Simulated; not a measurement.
# CeC2, PBE: a self-consistent calculation at fixed positions

Program: an electronic-structure code (development build), plane waves with its own PAW datasets. The cell matches entry 1528322 of the Crystallography Open Database, at 1.018 times its volume per atom.

## Input

Lengths are in Å, energies in eV and positions fractional. Keys for the starting density, mixing and convergence are left out.

```yaml
crystal:
  lattice:
    - [0.0, 3.898172, 0.0]
    - [3.898172, 0.0, 0.0]
    - [1.949086, 1.949086, -3.257866]
  atoms:
    - { symbol: Ce, position: [0.0, 0.0, 0.0] }
    - { symbol: C, position: [0.4011, 0.4011, 0.1978] }
    - { symbol: C, position: [0.5989, 0.5989, 0.8022] }
kpoints:
  mp_grid: { grid: [5, 5, 6], shift: [0.5, 0.5, 0.0] }
magnetization:
  spin_polarized: false
scf:
  occupations: { method: fermi_dirac }
  lower_state_search: "off"
hamiltonian:
  pseudopotentials: { kind: paw }
  xc: pbe
basis:
  ecutwfc: 420
```

## Result

- Free energy: -7077.9157 eV per cell, -2359.3052 eV per atom (its zero depends on the PAW datasets)
- Energy extrapolated to zero smearing: -7077.8238 eV per cell
- Valence electrons: 20
- k-points at the start of the run: 48
- Spin: not polarised

Electrons near each atom are the smooth valence density's integral over a sphere (radii in Å: Ce 1.40, C 1.06). The spheres may overlap, only waves up to 11 Å⁻¹ are summed, and the values aren't ionic charges.

| Atom | Electrons |
|---|---|
| Ce 1 | 9.26 |
| C 2 | 4.20 |
| C 3 | 4.20 |

Long-wave Fourier components of the smooth valence density, as its integral over the cell times exp(-iG·r), in electrons:

| h k l | d, Å | Re | Im |
|---|---|---|---|
| 0 1 0 | 3.345 | 1.14 | 0.00 |
| 0 1 1 | 3.345 | 1.14 | 0.00 |
| 1 0 0 | 3.345 | 1.14 | 0.00 |
| 1 0 1 | 3.345 | 1.14 | 0.00 |
| 0 0 1 | 3.258 | 6.57 | 0.00 |
| 1 1 1 | 2.756 | 8.29 | 0.00 |
| 1 -1 0 | 2.756 | 8.29 | 0.00 |
| 1 1 0 | 2.104 | 2.76 | 0.00 |
| 1 1 2 | 2.104 | 2.76 | 0.00 |
| 1 -1 1 | 2.104 | 2.76 | 0.00 |
| 1 -1 -1 | 2.104 | 2.76 | 0.00 |
| 0 2 1 | 1.949 | 3.67 | 0.00 |
| 2 0 1 | 1.949 | 3.67 | 0.00 |
| 0 1 2 | 1.897 | 1.71 | 0.00 |

This state isn't known to be the ground state.
